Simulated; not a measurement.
# Bi2Cl4Cu2S2Se, PBE: a self-consistent calculation at fixed positions

Program: an electronic-structure code (development build), plane waves with its own PAW datasets. The cell is a crystal's, with a point defect. It was generated, and needn't be a real material.

## Input

Lengths are in Å, energies in eV and positions fractional. Keys for the starting density, mixing and convergence are left out.

```yaml
crystal:
  lattice:
    - [4.173337, 0.020953, -0.022432]
    - [2.052919, -6.518537, 0.06296]
    - [0.048588, 0.099749, -9.332979]
  atoms:
    - { symbol: Bi, position: [0.275273, 0.39864, 0.758984] }
    - { symbol: Bi, position: [0.697115, 0.600762, 0.252284] }
    - { symbol: Cl, position: [0.358814, 0.297796, 0.432872] }
    - { symbol: Cl, position: [0.617995, 0.710589, 0.945649] }
    - { symbol: Cl, position: [0.643958, 0.705765, 0.569536] }
    - { symbol: Cl, position: [0.337619, 0.283196, 0.050646] }
    - { symbol: Cu, position: [0.977085, 0.014472, 0.495386], spin: 1.0 }
    - { symbol: Cu, position: [0.006015, 0.996276, 0.997516], spin: 1.0 }
    - { symbol: S, position: [0.941016, 0.128128, 0.755374] }
    - { symbol: S, position: [0.066181, 0.888643, 0.246841] }
    - { symbol: Se, position: [0.670824, 0.877112, 0.742092] }
kpoints:
  mp_grid: { grid: [5, 3, 2], shift: [0.5, 0.0, 0.0] }
magnetization:
  spin_polarized: true
scf:
  occupations: { method: fermi_dirac, width: 0.0978 }
hamiltonian:
  pseudopotentials: { kind: paw }
  xc: pbe
total_charge: 1
basis:
  ecutwfc: 420
```

## Result

- Free energy: -49642.3454 eV per cell, -4512.9405 eV per atom (its zero depends on the PAW datasets)
- Energy extrapolated to zero smearing: -49642.3013 eV per cell
- Valence electrons: 123
- k-points at the start of the run: 16
- Spin: collinear, with every site's spin moment under 0.01 μB

Electrons near each atom are the smooth valence density's integral over a sphere (radii in Å: Bi 1.40, Cl 1.28, Cu 1.40, S 1.32, Se 1.40). The spheres may overlap, only waves up to 11 Å⁻¹ are summed, and the values aren't ionic charges.

| Atom | Electrons |
|---|---|
| Bi 1 | 12.53 |
| Bi 2 | 12.47 |
| Cl 3 | 6.09 |
| Cl 4 | 6.21 |
| Cl 5 | 6.41 |
| Cl 6 | 6.10 |
| Cu 7 | 18.07 |
| Cu 8 | 18.12 |
| S 9 | 5.38 |
| S 10 | 5.18 |
| Se 11 | 15.44 |

Long-wave Fourier components of the smooth valence density, as its integral over the cell times exp(-iG·r), in electrons:

| h k l | d, Å | Re | Im |
|---|---|---|---|
| 0 0 1 | 9.331 | 0.62 | 15.0 |
| 0 1 0 | 6.528 | 26.7 | 8.27 |
| 0 1 -1 | 5.405 | -2.63 | -8.37 |
| 0 1 1 | 5.294 | 2.30 | 10.1 |
| 0 0 2 | 4.665 | 5.13 | 1.99 |
| 1 0 0 | 3.986 | 16.4 | 11.1 |
| 1 1 0 | 3.963 | 8.76 | 2.55 |
| 0 1 -2 | 3.836 | 27.0 | -9.04 |
| 0 1 2 | 3.757 | 32.5 | -10.3 |
| 1 0 1 | 3.688 | 0.28 | -9.39 |
| 1 1 1 | 3.652 | -13.0 | -14.7 |
| 1 0 -1 | 3.644 | 0.38 | -0.11 |
| 1 1 -1 | 3.644 | 13.2 | 11.5 |
| 0 2 0 | 3.264 | 22.0 | 9.22 |

This state isn't known to be the ground state.
